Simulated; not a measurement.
# Cs2Co2Pd6, RPBE: a self-consistent calculation at fixed positions

Program: an electronic-structure code (development build), plane waves with its own PAW datasets. The cell is a known structure type with other elements put in, at an estimated volume. It was generated, and needn't be a real material.

## Input

Lengths are in Å, energies in eV and positions fractional. Keys for the starting density, mixing and convergence are left out.

```yaml
crystal:
  lattice:
    - [6.428226, 0.0, 0.0]
    - [-3.214113, 5.567008, 0.0]
    - [0.0, 0.0, 5.383558]
  atoms:
    - { symbol: Cs, position: [0.3333, 0.6667, 0.75] }
    - { symbol: Cs, position: [0.6666, 0.3333, 0.25] }
    - { symbol: Co, position: [0.0, 0.0, 0.0] }
    - { symbol: Co, position: [0.0, 0.0, 0.5] }
    - { symbol: Pd, position: [0.1545, 0.8455, 0.25] }
    - { symbol: Pd, position: [0.309, 0.1545, 0.75] }
    - { symbol: Pd, position: [0.1545, 0.309, 0.25] }
    - { symbol: Pd, position: [0.8455, 0.1545, 0.75] }
    - { symbol: Pd, position: [0.691, 0.8455, 0.25] }
    - { symbol: Pd, position: [0.8455, 0.691, 0.75] }
kpoints:
  mp_grid: { grid: [3, 3, 4], shift: [0.0, 0.0, 0.5] }
magnetization:
  spin_polarized: false
scf:
  occupations: { method: cold, width: 0.0831 }
  lower_state_search: "off"
hamiltonian:
  pseudopotentials: { kind: paw }
  xc: rpbe
basis:
  ecutwfc: 420
```

## Result

- Free energy: -63495.5455 eV per cell, -6349.5546 eV per atom (its zero depends on the PAW datasets)
- Energy extrapolated to zero smearing: -63495.5411 eV per cell
- Valence electrons: 160
- k-points at the start of the run: 8
- Spin: not polarised

Electrons near each atom are the smooth valence density's integral over a sphere (radii in Å: Cs 1.40, Co 1.39, Pd 1.40). The spheres may overlap, only waves up to 11 Å⁻¹ are summed, and the values aren't ionic charges.

| Atom | Electrons |
|---|---|
| Cs 1 | 6.76 |
| Cs 2 | 6.76 |
| Co 3 | 18.32 |
| Co 4 | 18.32 |
| Pd 5 | 17.51 |
| Pd 6 | 17.51 |
| Pd 7 | 17.51 |
| Pd 8 | 17.51 |
| Pd 9 | 17.51 |
| Pd 10 | 17.51 |

Long-wave Fourier components of the smooth valence density, as its integral over the cell times exp(-iG·r), in electrons:

| h k l | d, Å | Re | Im |
|---|---|---|---|
| 0 1 0 | 5.567 | 48.7 | 0.00 |
| 1 0 0 | 5.567 | 48.7 | 0.00 |
| 1 -1 0 | 5.567 | 48.7 | 0.00 |
| 0 1 1 | 3.870 | 11.8 | 0.00 |
| 0 1 -1 | 3.870 | -11.8 | 0.00 |
| 1 0 1 | 3.870 | -11.8 | 0.00 |
| 1 0 -1 | 3.870 | 11.8 | 0.00 |
| 1 -1 1 | 3.870 | 11.8 | 0.00 |
| 1 -1 -1 | 3.870 | -11.8 | 0.00 |
| 1 1 0 | 3.214 | 9.42 | 0.00 |
| 1 -2 0 | 3.214 | 9.42 | 0.00 |
| 2 -1 0 | 3.214 | 9.42 | 0.00 |
| 0 2 0 | 2.784 | -10.3 | 0.00 |
| 2 0 0 | 2.784 | -10.2 | 0.00 |

This state isn't known to be the ground state.
